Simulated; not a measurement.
# Ag2GeS4Ba, RPBE: a self-consistent calculation at fixed positions

Program: an electronic-structure code (development build), plane waves with its own PAW datasets. The cell is a crystal's, with a point defect. It was generated, and needn't be a real material.

## Input

Lengths are in Å, energies in eV and positions fractional. Keys for the starting density, mixing and convergence are left out.

```yaml
crystal:
  lattice:
    - [-3.462158, 3.461885, 4.06477]
    - [3.462182, -3.462008, 4.064895]
    - [3.461896, 3.461746, -4.064874]
  atoms:
    - { symbol: Ag, position: [0.468981, 0.481488, 0.969206] }
    - { symbol: Ag, position: [0.754317, 0.238998, 0.500356] }
    - { symbol: Ge, position: [0.226088, 0.740185, 0.493539] }
    - { symbol: S, position: [0.545746, 0.555292, 0.395337] }
    - { symbol: S, position: [0.487604, 0.8709, 0.028135] }
    - { symbol: S, position: [0.13718, 0.11951, 0.597691] }
    - { symbol: S, position: [0.83334, 0.466866, 0.981031] }
    - { symbol: Ba, position: [0.985071, 0.021565, 0.989994] }
kpoints:
  mp_grid: { grid: [4, 4, 4], shift: [0.5, 0.5, 0.5] }
magnetization:
  spin_polarized: false
scf:
  occupations: { method: cold, width: 0.0154 }
  lower_state_search: "off"
hamiltonian:
  pseudopotentials: { kind: paw }
  xc: rpbe
basis:
  ecutwfc: 420
```

## Result

- Free energy: -29082.2709 eV per cell, -3635.2839 eV per atom (its zero depends on the PAW datasets)
- Energy extrapolated to zero smearing: -29082.2709 eV per cell
- Valence electrons: 86
- k-points at the start of the run: 32
- Spin: not polarised

Electrons near each atom are the smooth valence density's integral over a sphere (radii in Å: Ag 1.40, Ge 1.40, S 1.32, Ba 1.40). The spheres may overlap, only waves up to 11 Å⁻¹ are summed, and the values aren't ionic charges.

| Atom | Electrons |
|---|---|
| Ag 1 | 18.46 |
| Ag 2 | 18.00 |
| Ge 3 | 12.49 |
| S 4 | 5.26 |
| S 5 | 5.34 |
| S 6 | 5.43 |
| S 7 | 5.34 |
| Ba 8 | 7.33 |

Long-wave Fourier components of the smooth valence density, as the integral over the cell of the density times exp(-iG·r), in electrons:

| h k l | d, Å | Re | Im |
|---|---|---|---|
| 0 1 0 | 5.271 | -11.6 | -6.34 |
| 1 0 -1 | 5.271 | -14.9 | -4.38 |
| 0 1 -1 | 5.271 | -14.9 | 4.48 |
| 1 0 0 | 5.271 | -11.0 | 3.47 |
| 1 -1 0 | 4.896 | -2.89 | 2.65 |
| 0 0 1 | 4.896 | -4.00 | 2.62 |
| 1 1 -1 | 4.065 | -12.5 | -1.28 |
| 1 -1 -1 | 3.462 | 31.1 | -1.85 |
| 1 -1 1 | 3.462 | 32.4 | 4.84 |
| 0 2 -1 | 3.127 | 38.6 | 10.5 |
| 2 0 -1 | 3.127 | 38.1 | 13.5 |
| 1 1 -2 | 3.127 | 38.4 | -8.43 |
| 1 1 0 | 3.127 | 38.0 | -2.88 |
| 1 -2 0 | 2.894 | -9.81 | 3.16 |

This state isn't known to be the ground state.
